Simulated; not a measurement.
# GeH3, PBE: a self-consistent calculation at fixed positions

Program: an electronic-structure code (development build), plane waves with its own PAW datasets. The system is an isolated atom, molecule or cluster in a periodic box.

## Input

Lengths are in Å, energies in eV and positions fractional. Keys for the starting density, mixing and convergence are left out.

```yaml
crystal:
  lattice:
    - [10.669884, 0.0, 0.0]
    - [0.0, 11.03713, 0.0]
    - [0.0, 0.0, 10.220852]
  atoms:
    - { symbol: Ge, position: [0.509276054, 0.485092375, 0.474292169], spin: 1.0 }
    - { symbol: H, position: [0.597738936, 0.416679416, 0.570757673] }
    - { symbol: H, position: [0.402261064, 0.400310498, 0.429242327] }
    - { symbol: H, position: [0.453912127, 0.599689502, 0.541664719] }
kpoints:
  mp_grid: { grid: [1, 1, 1], shift: [0.0, 0.0, 0.0] }
magnetization:
  spin_polarized: true
scf:
  occupations: { method: methfessel_paxton, width: 0.0335 }
hamiltonian:
  pseudopotentials: { kind: paw }
  xc: pbe
basis:
  ecutwfc: 420
```

## Result

- Free energy: -4340.6193 eV per cell, -1085.1548 eV per atom (its zero depends on the PAW datasets)
- Energy extrapolated to zero smearing: -4340.6193 eV per cell
- Valence electrons: 17
- k-points at the start of the run: 1
- Spin: collinear
- Total spin moment of the cell: about 1.0 μB

Electrons near each atom are the smooth valence density's integral over a sphere (radii in Å: Ge 1.40, H 0.66). The spheres may overlap, only waves up to 11 Å⁻¹ are summed, and the values aren't ionic charges. The spin moments are the program's own, from other spheres that don't overlap.

| Atom | Electrons | Spin moment, μB |
|---|---|---|
| Ge 1 | 13.21 | 0.05 |
| H 2 | 0.67 | 0.02 |
| H 3 | 0.67 | 0.02 |
| H 4 | 0.67 | 0.02 |

Long-wave Fourier components of the smooth valence density, as its integral over the cell times exp(-iG·r), in electrons:

| h k l | d, Å | Re | Im |
|---|---|---|---|
| 0 1 0 | 11.037 | -15.8 | -1.75 |
| 1 0 0 | 10.670 | -15.9 | 0.51 |
| 0 0 1 | 10.221 | -15.9 | -1.90 |
| 1 1 0 | 7.671 | 15.1 | 0.95 |
| 1 -1 0 | 7.671 | 14.8 | -2.09 |
| 0 1 1 | 7.499 | 14.5 | 3.44 |
| 0 1 -1 | 7.499 | 15.3 | -0.27 |
| 1 0 1 | 7.381 | 14.7 | 1.36 |
| 1 0 -1 | 7.381 | 15.2 | -2.31 |
| 1 1 1 | 6.135 | -13.7 | -2.37 |
| 1 1 -1 | 6.135 | -14.8 | 0.66 |
| 1 -1 1 | 6.135 | -14.1 | -0.15 |
| 1 -1 -1 | 6.135 | -13.8 | 4.00 |
| 0 2 0 | 5.519 | 13.0 | 3.05 |

This state isn't known to be the ground state.
